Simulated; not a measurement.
# Fe6As3, a composed functional: a self-consistent calculation at fixed positions

Program: an electronic-structure code (development build), plane waves with its own PAW datasets. The cell is a known structure type with other elements put in, at an estimated volume. It was generated, and needn't be a real material.

## Input

Lengths are in Å, energies in eV and positions fractional. Keys for the starting density, mixing and convergence are left out.

```yaml
crystal:
  lattice:
    - [2.969982, 5.144155, 0.0]
    - [-2.969982, 5.144155, 0.0]
    - [0.0, 0.0, 3.609912]
  atoms:
    - { symbol: Fe, position: [0.256, 0.744, 0.0] }
    - { symbol: Fe, position: [0.744, 0.0, 0.0] }
    - { symbol: Fe, position: [0.0, 0.256, 0.0] }
    - { symbol: Fe, position: [0.596, 0.404, 0.5] }
    - { symbol: Fe, position: [0.404, 0.0, 0.5] }
    - { symbol: Fe, position: [0.0, 0.596, 0.5] }
    - { symbol: As, position: [0.0, 0.0, 0.5] }
    - { symbol: As, position: [0.3333, 0.3334, 0.0] }
    - { symbol: As, position: [0.6667, 0.6666, 0.0] }
kpoints:
  mp_grid: { grid: [4, 4, 5], shift: [0.0, 0.0, 0.5] }
magnetization:
  spin_polarized: false
scf:
  occupations: { method: cold, width: 0.1034 }
  lower_state_search: "off"
hamiltonian:
  pseudopotentials: { kind: paw }
  xc: { exchange: r2scan, correlation: pbe }
basis:
  ecutwfc: 500
```

## Result

- Free energy: -41499.9992 eV per cell, -4611.1110 eV per atom (its zero depends on the PAW datasets)
- Energy extrapolated to zero smearing: -41500.0008 eV per cell
- Valence electrons: 141
- k-points at the start of the run: 21
- Spin: not polarised

Electrons near each atom are the smooth valence density's integral over a sphere (radii in Å: Fe 1.40, As 1.40). The spheres may overlap, only waves up to 11 Å⁻¹ are summed, and the values aren't ionic charges.

| Atom | Electrons |
|---|---|
| Fe 1 | 16.38 |
| Fe 2 | 16.38 |
| Fe 3 | 16.38 |
| Fe 4 | 15.80 |
| Fe 5 | 15.80 |
| Fe 6 | 15.80 |
| As 7 | 14.94 |
| As 8 | 14.82 |
| As 9 | 14.82 |

Long-wave Fourier components of the smooth valence density, as its integral over the cell times exp(-iG·r), in electrons:

| h k l | d, Å | Re | Im |
|---|---|---|---|
| 0 1 0 | 5.144 | 3.93 | 0.00 |
| 1 1 0 | 5.144 | 3.94 | 0.00 |
| 1 0 0 | 5.144 | 3.94 | 0.00 |
| 0 0 1 | 3.610 | 11.3 | 0.00 |
| 1 2 0 | 2.970 | 2.88 | 0.12 |
| 1 -1 0 | 2.970 | 2.88 | 0.12 |
| 2 1 0 | 2.970 | 2.88 | -0.12 |
| 0 1 1 | 2.955 | -2.08 | 0.00 |
| 0 1 -1 | 2.955 | -2.08 | 0.00 |
| 1 0 1 | 2.955 | -2.07 | 0.00 |
| 1 0 -1 | 2.955 | -2.07 | 0.00 |
| 1 1 1 | 2.955 | -2.07 | 0.00 |
| 1 1 -1 | 2.955 | -2.07 | 0.00 |
| 0 2 0 | 2.572 | 7.41 | 0.00 |

This state isn't known to be the ground state.
